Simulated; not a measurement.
# Ca2B4, r2SCAN0: a self-consistent calculation at fixed positions

Program: an electronic-structure code (development build), plane waves with its own PAW datasets. The cell is a known structure type with other elements put in, at an estimated volume. It was generated, and needn't be a real material.

## Input

Lengths are in Å, energies in eV and positions fractional. Keys for the starting density, mixing and convergence are left out.

```yaml
crystal:
  lattice:
    - [0.0, 3.542706, 3.542706]
    - [3.542706, 0.0, 3.542706]
    - [3.542706, 3.542706, 0.0]
  atoms:
    - { symbol: Ca, position: [0.125, 0.125, 0.125] }
    - { symbol: Ca, position: [0.875, 0.875, 0.875] }
    - { symbol: B, position: [0.5, 0.5, 0.5] }
    - { symbol: B, position: [0.0, 0.5, 0.5] }
    - { symbol: B, position: [0.5, 0.5, 0.0] }
    - { symbol: B, position: [0.5, 0.0, 0.5] }
kpoints:
  mp_grid: { grid: [3, 3, 3], shift: [0, 0, 0] }
magnetization:
  spin_polarized: false
scf:
  occupations: { method: fermi_dirac }
hamiltonian:
  pseudopotentials: { kind: paw }
  xc: r2scan0
basis:
  ecutwfc: 500
```

## Result

The hybrid ran on the mesh above. Its free energy and density were then corrected to a 5×5×5 mesh, by adding the change that an r2SCAN run showed between the two meshes.

- Free energy: -4261.9748 eV per cell, -710.3291 eV per atom (its zero depends on the PAW datasets)
- Valence electrons: 32
- k-points at the start of the run: 4
- Spin: not polarised

Electrons near each atom are the smooth valence density's integral over a sphere (radii in Å: Ca 1.40, B 1.15). The spheres may overlap, only waves up to 11 Å⁻¹ are summed, and the values aren't ionic charges.

| Atom | Electrons |
|---|---|
| Ca 1 | 8.55 |
| Ca 2 | 8.55 |
| B 3 | 2.22 |
| B 4 | 2.22 |
| B 5 | 2.22 |
| B 6 | 2.22 |

Long-wave Fourier components of the smooth valence density, as its integral over the cell times exp(-iG·r), in electrons:

| h k l | d, Å | Re | Im |
|---|---|---|---|
| 0 0 1 | 4.091 | 6.02 | 0.00 |
| 0 1 0 | 4.091 | 6.02 | 0.00 |
| 1 0 0 | 4.091 | 6.02 | 0.00 |
| 1 1 1 | 4.091 | -6.02 | 0.00 |
| 0 1 -1 | 2.505 | 9.30 | 0.00 |
| 1 0 -1 | 2.505 | 9.30 | 0.00 |
| 1 1 2 | 2.505 | -9.30 | 0.00 |
| 1 2 1 | 2.505 | -9.30 | 0.00 |
| 1 -1 0 | 2.505 | 9.30 | 0.00 |
| 2 1 1 | 2.505 | -9.30 | 0.00 |
| 0 1 2 | 2.136 | -6.59 | 0.00 |
| 0 2 1 | 2.136 | -6.59 | 0.00 |
| 1 0 2 | 2.136 | -6.59 | 0.00 |
| 1 1 -1 | 2.136 | 6.59 | 0.00 |

This state isn't known to be the ground state.
